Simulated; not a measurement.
# Ir3LaB2, PBE: a self-consistent calculation at fixed positions

Program: an electronic-structure code (development build), plane waves with its own PAW datasets. The cell is a known structure type with other elements put in, at an estimated volume. It was generated, and needn't be a real material.

## Input

Lengths are in Å, energies in eV and positions fractional. Keys for the starting density, mixing and convergence are left out.

```yaml
crystal:
  lattice:
    - [5.59245601, 0.0, 0.0]
    - [-2.796228, 4.84321106, 0.0]
    - [0.0, 0.0, 3.2037031]
  atoms:
    - { symbol: Ir, position: [0.5, 0.0, 0.5], spin: 1, spin_axis: [1.0, 0.0, 0.0] }
    - { symbol: Ir, position: [0.5, 0.5, 0.5], spin: 1, spin_axis: [-0.5, 0.86602, 0.0] }
    - { symbol: Ir, position: [0.0, 0.5, 0.5], spin: 1, spin_axis: [-0.49999, -0.86603, 0.0] }
    - { symbol: La, position: [0.0, 0.0, 0.0] }
    - { symbol: B, position: [0.3333, 0.6667, 0.0] }
    - { symbol: B, position: [0.6666, 0.3333, 0.0] }
kpoints:
  mp_grid: { grid: [4, 4, 6], shift: [0.0, 0.0, 0.0] }
magnetization:
  noncollinear: true
  spin_orbit: false
scf:
  occupations: { method: fermi_dirac }
hamiltonian:
  pseudopotentials: { kind: paw }
  xc: pbe
basis:
  ecutwfc: 420
```

## Result

- Free energy: -42371.6373 eV per cell, -7061.9395 eV per atom (its zero depends on the PAW datasets)
- Energy extrapolated to zero smearing: -42371.5953 eV per cell
- Valence electrons: 68
- k-points at the start of the run: 40
- Spin: spinor wavefunctions, with every site's spin moment under 0.01 μB

Electrons near each atom are the smooth valence density's integral over a sphere (radii in Å: Ir 1.40, La 1.40, B 1.15). The spheres may overlap, only waves up to 11 Å⁻¹ are summed, and the values aren't ionic charges.

| Atom | Electrons |
|---|---|
| Ir 1 | 16.17 |
| Ir 2 | 16.17 |
| Ir 3 | 16.17 |
| La 4 | 8.32 |
| B 5 | 2.97 |
| B 6 | 2.97 |

Long-wave Fourier components of the smooth valence density, as its integral over the cell times exp(-iG·r), in electrons:

| h k l | d, Å | Re | Im |
|---|---|---|---|
| 0 1 0 | 4.843 | -8.68 | 0.00 |
| 1 0 0 | 4.843 | -8.68 | 0.00 |
| 1 -1 0 | 4.843 | -8.68 | 0.00 |
| 0 0 1 | 3.204 | -24.2 | 0.00 |
| 1 1 0 | 2.796 | -3.60 | 0.00 |
| 1 -2 0 | 2.796 | -3.60 | 0.00 |
| 2 -1 0 | 2.796 | -3.60 | 0.00 |
| 0 1 1 | 2.672 | 10.9 | 0.00 |
| 0 1 -1 | 2.672 | 10.9 | 0.00 |
| 1 0 1 | 2.672 | 10.9 | 0.00 |
| 1 0 -1 | 2.672 | 10.9 | 0.00 |
| 1 -1 1 | 2.672 | 10.9 | 0.00 |
| 1 -1 -1 | 2.672 | 10.9 | 0.00 |
| 0 2 0 | 2.422 | 24.7 | 0.00 |

This state isn't known to be the ground state.
